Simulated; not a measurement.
# Sb2HfAg2, a composed functional: a self-consistent calculation at fixed positions

Program: an electronic-structure code (development build), plane waves with its own PAW datasets. The cell is a slab in vacuum. It was generated, and needn't be a real material.

## Input

Lengths are in Å, energies in eV and positions fractional. Keys for the starting density, mixing and convergence are left out.

```yaml
crystal:
  lattice:
    - [4.349823, 0.0, 0.0]
    - [2.12022, -6.111841, 0.0]
    - [0.0, 0.0, 20.6449405]
  atoms:
    - { symbol: Sb, position: [0.359035, 0.267581, 0.41172315] }
    - { symbol: Sb, position: [0.590287, 0.827474, 0.46474561] }
    - { symbol: Hf, position: [0.872648, 0.170284, 0.53764815] }
    - { symbol: Ag, position: [0.598799, 0.736566, 0.58827685] }
    - { symbol: Ag, position: [0.182984, 0.614716, 0.48530463] }
kpoints:
  mp_grid: { grid: [5, 3, 1], shift: [0.0, 0.0, 0.0] }
magnetization:
  spin_polarized: false
scf:
  occupations: { method: gaussian, width: 0.071 }
  lower_state_search: "off"
hamiltonian:
  pseudopotentials: { kind: paw }
  xc:
    exchange: { pbe: { weight: 1.0, kappa: 0.938, mu: 0.2061 } }
    correlation: pbesol
efield:
  axis: 3
  dipole_correction: true
  amplitude: 0.033
basis:
  ecutwfc: 420
```

## Result

- Free energy: -43866.9590 eV per cell, -8773.3918 eV per atom (its zero depends on the PAW datasets)
- Energy extrapolated to zero smearing: -43866.9570 eV per cell
- Valence electrons: 94
- k-points at the start of the run: 8
- Spin: not polarised

Electrons near each atom are the smooth valence density's integral over a sphere (radii in Å: Sb 1.40, Hf 1.40, Ag 1.40). The spheres may overlap, only waves up to 11 Å⁻¹ are summed, and the values aren't ionic charges.

| Atom | Electrons |
|---|---|
| Sb 1 | 13.02 |
| Sb 2 | 13.22 |
| Hf 3 | 23.50 |
| Ag 4 | 17.93 |
| Ag 5 | 18.23 |

Long-wave Fourier components of the smooth valence density, as its integral over the cell times exp(-iG·r), in electrons:

| h k l | d, Å | Re | Im |
|---|---|---|---|
| 0 0 1 | 20.645 | -86.7 | 3.13 |
| 0 0 2 | 10.322 | 67.4 | -5.49 |
| 0 0 3 | 6.882 | -42.3 | 6.47 |
| 0 1 0 | 6.112 | 1.41 | 6.57 |
| 0 1 1 | 5.860 | -8.77 | -3.78 |
| 0 1 -1 | 5.860 | 5.96 | -8.52 |
| 0 1 2 | 5.259 | 11.5 | 0.47 |
| 0 1 -2 | 5.259 | -8.85 | 9.57 |
| 0 0 4 | 5.161 | 18.7 | -5.82 |
| 0 1 3 | 4.570 | -6.82 | 2.86 |
| 0 1 -3 | 4.570 | 5.03 | -9.97 |
| 0 0 5 | 4.129 | -1.93 | 3.77 |
| 1 0 0 | 4.110 | -8.18 | 6.94 |
| 1 1 0 | 4.086 | -0.89 | -1.47 |

This state isn't known to be the ground state.
